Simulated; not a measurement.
# Bi4Mo4Ni4, r2SCAN: a self-consistent calculation at fixed positions

Program: an electronic-structure code (development build), plane waves with its own PAW datasets. The cell is a known structure type with other elements put in, then strained and with its atoms displaced. It was generated, and needn't be a real material.

## Input

Lengths are in Å, energies in eV and positions fractional. Keys for the starting density, mixing and convergence are left out.

```yaml
crystal:
  lattice:
    - [6.972825, -0.035371, -0.028657]
    - [-0.021896, 4.279119, -0.001364]
    - [-0.030423, -0.002339, 7.450988]
  atoms:
    - { symbol: Bi, position: [0.297269, 0.236924, 0.405428] }
    - { symbol: Bi, position: [0.205233, 0.7695, 0.890879] }
    - { symbol: Bi, position: [0.813523, 0.247294, 0.085651] }
    - { symbol: Bi, position: [0.719915, 0.742941, 0.5843] }
    - { symbol: Mo, position: [0.989261, 0.261571, 0.691759] }
    - { symbol: Mo, position: [0.499145, 0.785424, 0.190935] }
    - { symbol: Mo, position: [0.50612, 0.249964, 0.804933] }
    - { symbol: Mo, position: [0.003852, 0.764067, 0.303275] }
    - { symbol: Ni, position: [0.201908, 0.228763, 0.077398] }
    - { symbol: Ni, position: [0.31766, 0.72422, 0.590337] }
    - { symbol: Ni, position: [0.692758, 0.245003, 0.411382] }
    - { symbol: Ni, position: [0.796234, 0.771636, 0.916725] }
kpoints:
  mp_grid: { grid: [3, 4, 3], shift: [0.0, 0.0, 0.0] }
magnetization:
  spin_polarized: false
scf:
  occupations: { method: gaussian, width: 0.0368 }
  lower_state_search: "off"
hamiltonian:
  pseudopotentials: { kind: paw }
  xc: r2scan
basis:
  ecutwfc: 500
```

## Result

- Free energy: -92885.9996 eV per cell, -7740.5000 eV per atom (its zero depends on the PAW datasets)
- Energy extrapolated to zero smearing: -92885.9934 eV per cell
- Valence electrons: 188
- k-points at the start of the run: 19
- Spin: not polarised

Electrons near each atom are the smooth valence density's integral over a sphere (radii in Å: Bi 1.40, Mo 1.40, Ni 1.38). The spheres may overlap, only waves up to 11 Å⁻¹ are summed, and the values aren't ionic charges.

| Atom | Electrons |
|---|---|
| Bi 1 | 13.10 |
| Bi 2 | 13.10 |
| Bi 3 | 13.13 |
| Bi 4 | 13.13 |
| Mo 5 | 12.35 |
| Mo 6 | 12.27 |
| Mo 7 | 12.28 |
| Mo 8 | 12.35 |
| Ni 9 | 17.82 |
| Ni 10 | 17.86 |
| Ni 11 | 17.82 |
| Ni 12 | 17.85 |

Long-wave Fourier components of the smooth valence density, as its integral over the cell times exp(-iG·r), in electrons:

| h k l | d, Å | Re | Im |
|---|---|---|---|
| 0 0 1 | 7.451 | 0.40 | 1.57 |
| 1 0 0 | 6.972 | -0.65 | 1.26 |
| 1 0 -1 | 5.112 | 14.2 | -0.59 |
| 1 0 1 | 5.070 | 14.4 | -1.02 |
| 0 1 0 | 4.279 | 6.51 | -0.51 |
| 0 0 2 | 3.725 | 15.3 | 1.13 |
| 0 1 -1 | 3.712 | 23.4 | 4.00 |
| 0 1 1 | 3.709 | -10.1 | -5.64 |
| 1 -1 0 | 3.664 | 0.52 | 1.29 |
| 1 1 0 | 3.631 | 0.12 | -0.37 |
| 2 0 0 | 3.486 | -39.6 | 4.69 |
| 1 0 -2 | 3.297 | 16.2 | 3.08 |
| 1 -1 -1 | 3.292 | 21.6 | -0.61 |
| 1 -1 1 | 3.283 | 15.4 | -0.78 |

This state isn't known to be the ground state.
